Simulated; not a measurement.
# Cl6Br5Sb, PBE: a self-consistent calculation at fixed positions

Program: an electronic-structure code (development build), plane waves with its own PAW datasets. The cell is a known structure type with other elements put in, then strained and with its atoms displaced. It was generated, and needn't be a real material.

## Input

Lengths are in Å, energies in eV and positions fractional. Keys for the starting density, mixing and convergence are left out.

```yaml
crystal:
  lattice:
    - [7.000265, -0.021107, -0.02727]
    - [1.071595, 7.11394, -0.025985]
    - [0.898798, 0.102382, 7.482484]
  atoms:
    - { symbol: Cl, position: [0.702657, 0.718232, 0.44112] }
    - { symbol: Cl, position: [0.308775, 0.321873, 0.519499] }
    - { symbol: Cl, position: [0.86511, 0.220267, 0.491187] }
    - { symbol: Cl, position: [0.132747, 0.777314, 0.469374] }
    - { symbol: Br, position: [0.50137, 0.241967, 0.897821] }
    - { symbol: Br, position: [0.461227, 0.770155, 0.10283] }
    - { symbol: Sb, position: [0.999237, 0.497199, 0.520778] }
    - { symbol: Br, position: [0.660975, 0.21319, 0.167965] }
    - { symbol: Br, position: [0.324963, 0.763399, 0.851407] }
    - { symbol: Br, position: [0.014372, 0.003936, 0.975051] }
    - { symbol: Cl, position: [0.091397, 0.462527, 0.209561] }
    - { symbol: Cl, position: [0.927272, 0.505239, 0.804011] }
kpoints:
  mp_grid: { grid: [3, 3, 3], shift: [0.5, 0.0, 0.0] }
magnetization:
  spin_polarized: false
scf:
  occupations: { method: fermi_dirac }
  lower_state_search: "off"
hamiltonian:
  pseudopotentials: { kind: paw }
  xc: pbe
basis:
  ecutwfc: 420
```

## Result

- Free energy: -26879.4721 eV per cell, -2239.9560 eV per atom (its zero depends on the PAW datasets)
- Energy extrapolated to zero smearing: -26879.4568 eV per cell
- Valence electrons: 92
- k-points at the start of the run: 14
- Spin: not polarised

Electrons near each atom are the smooth valence density's integral over a sphere (radii in Å: Cl 1.28, Br 1.40, Sb 1.40). The spheres may overlap, only waves up to 11 Å⁻¹ are summed, and the values aren't ionic charges.

| Atom | Electrons |
|---|---|
| Cl 1 | 6.15 |
| Cl 2 | 6.23 |
| Cl 3 | 6.21 |
| Cl 4 | 6.23 |
| Br 5 | 5.91 |
| Br 6 | 6.04 |
| Sb 7 | 13.46 |
| Br 8 | 5.84 |
| Br 9 | 5.99 |
| Br 10 | 5.83 |
| Cl 11 | 6.24 |
| Cl 12 | 6.34 |

Long-wave Fourier components of the smooth valence density, as its integral over the cell times exp(-iG·r), in electrons:

| h k l | d, Å | Re | Im |
|---|---|---|---|
| 0 0 1 | 7.486 | -12.0 | -1.07 |
| 0 1 0 | 7.117 | -18.3 | -1.04 |
| 1 0 0 | 6.881 | 16.6 | -2.48 |
| 1 0 1 | 5.377 | -15.4 | 0.36 |
| 1 1 0 | 5.346 | -8.23 | 1.34 |
| 0 1 1 | 5.186 | 16.6 | -1.42 |
| 0 1 -1 | 5.130 | 16.8 | 1.79 |
| 1 0 -1 | 4.804 | -20.8 | -3.97 |
| 1 -1 0 | 4.626 | -21.2 | 2.06 |
| 1 1 1 | 4.562 | 18.2 | -2.21 |
| 1 1 -1 | 4.166 | 13.2 | -1.27 |
| 1 -1 1 | 4.061 | 10.9 | -2.02 |
| 1 -1 -1 | 3.820 | -3.56 | -0.32 |
| 0 0 2 | 3.743 | 21.4 | 3.52 |

This state isn't known to be the ground state.
